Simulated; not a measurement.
# Pt4Zr4B4, PBE: a self-consistent calculation at fixed positions

Program: an electronic-structure code (development build), plane waves with its own PAW datasets. The cell is a known structure type with other elements put in, then strained and with its atoms displaced. It was generated, and needn't be a real material.

## Input

Lengths are in Å, energies in eV and positions fractional. Keys for the starting density, mixing and convergence are left out.

```yaml
crystal:
  lattice:
    - [5.946083, 0.039593, 0.061188]
    - [0.023417, 3.679523, 0.018659]
    - [0.069929, 0.036055, 6.840147]
  atoms:
    - { symbol: Pt, position: [0.155998, 0.275293, 0.066562] }
    - { symbol: Pt, position: [0.342921, 0.743447, 0.59095] }
    - { symbol: Pt, position: [0.647711, 0.245272, 0.434531] }
    - { symbol: Pt, position: [0.846642, 0.768165, 0.943717] }
    - { symbol: Zr, position: [0.019608, 0.245109, 0.674696] }
    - { symbol: Zr, position: [0.485656, 0.724897, 0.190408] }
    - { symbol: Zr, position: [0.511479, 0.20536, 0.830807] }
    - { symbol: Zr, position: [0.994064, 0.744834, 0.312548] }
    - { symbol: B, position: [0.263199, 0.231929, 0.374206] }
    - { symbol: B, position: [0.216044, 0.742533, 0.877223] }
    - { symbol: B, position: [0.758471, 0.256236, 0.124379] }
    - { symbol: B, position: [0.728933, 0.735516, 0.629622] }
kpoints:
  mp_grid: { grid: [3, 5, 3], shift: [0.5, 0.0, 0.0] }
magnetization:
  spin_polarized: false
scf:
  occupations: { method: fermi_dirac }
  lower_state_search: "off"
hamiltonian:
  pseudopotentials: { kind: paw }
  xc: pbe
basis:
  ecutwfc: 420
```

## Result

- Free energy: -67457.4689 eV per cell, -5621.4557 eV per atom (its zero depends on the PAW datasets)
- Energy extrapolated to zero smearing: -67457.3583 eV per cell
- Valence electrons: 132
- k-points at the start of the run: 23
- Spin: not polarised

Electrons near each atom are the smooth valence density's integral over a sphere (radii in Å: Pt 1.40, Zr 1.40, B 1.15). The spheres may overlap, only waves up to 11 Å⁻¹ are summed, and the values aren't ionic charges.

| Atom | Electrons |
|---|---|
| Pt 1 | 17.64 |
| Pt 2 | 17.60 |
| Pt 3 | 17.52 |
| Pt 4 | 17.60 |
| Zr 5 | 10.46 |
| Zr 6 | 10.52 |
| Zr 7 | 10.53 |
| Zr 8 | 10.49 |
| B 9 | 3.01 |
| B 10 | 3.19 |
| B 11 | 3.06 |
| B 12 | 2.94 |

Long-wave Fourier components of the smooth valence density, as its integral over the cell times exp(-iG·r), in electrons:

| h k l | d, Å | Re | Im |
|---|---|---|---|
| 0 0 1 | 6.839 | 1.74 | 0.40 |
| 1 0 0 | 5.945 | -0.25 | -1.66 |
| 1 0 1 | 4.533 | 17.5 | -0.78 |
| 1 0 -1 | 4.442 | 13.3 | 1.09 |
| 0 1 0 | 3.679 | 0.04 | 0.23 |
| 0 0 2 | 3.419 | 12.8 | -2.80 |
| 0 1 1 | 3.254 | -0.76 | 4.59 |
| 0 1 -1 | 3.226 | 0.81 | -2.45 |
| 1 1 0 | 3.147 | -1.04 | 3.92 |
| 1 -1 0 | 3.111 | -0.95 | 2.26 |
| 1 0 2 | 2.991 | -21.2 | 2.19 |
| 2 0 0 | 2.972 | 2.79 | -1.69 |
| 1 0 -2 | 2.938 | 24.3 | 4.23 |
| 1 1 1 | 2.880 | -25.5 | 2.80 |

This state isn't known to be the ground state.
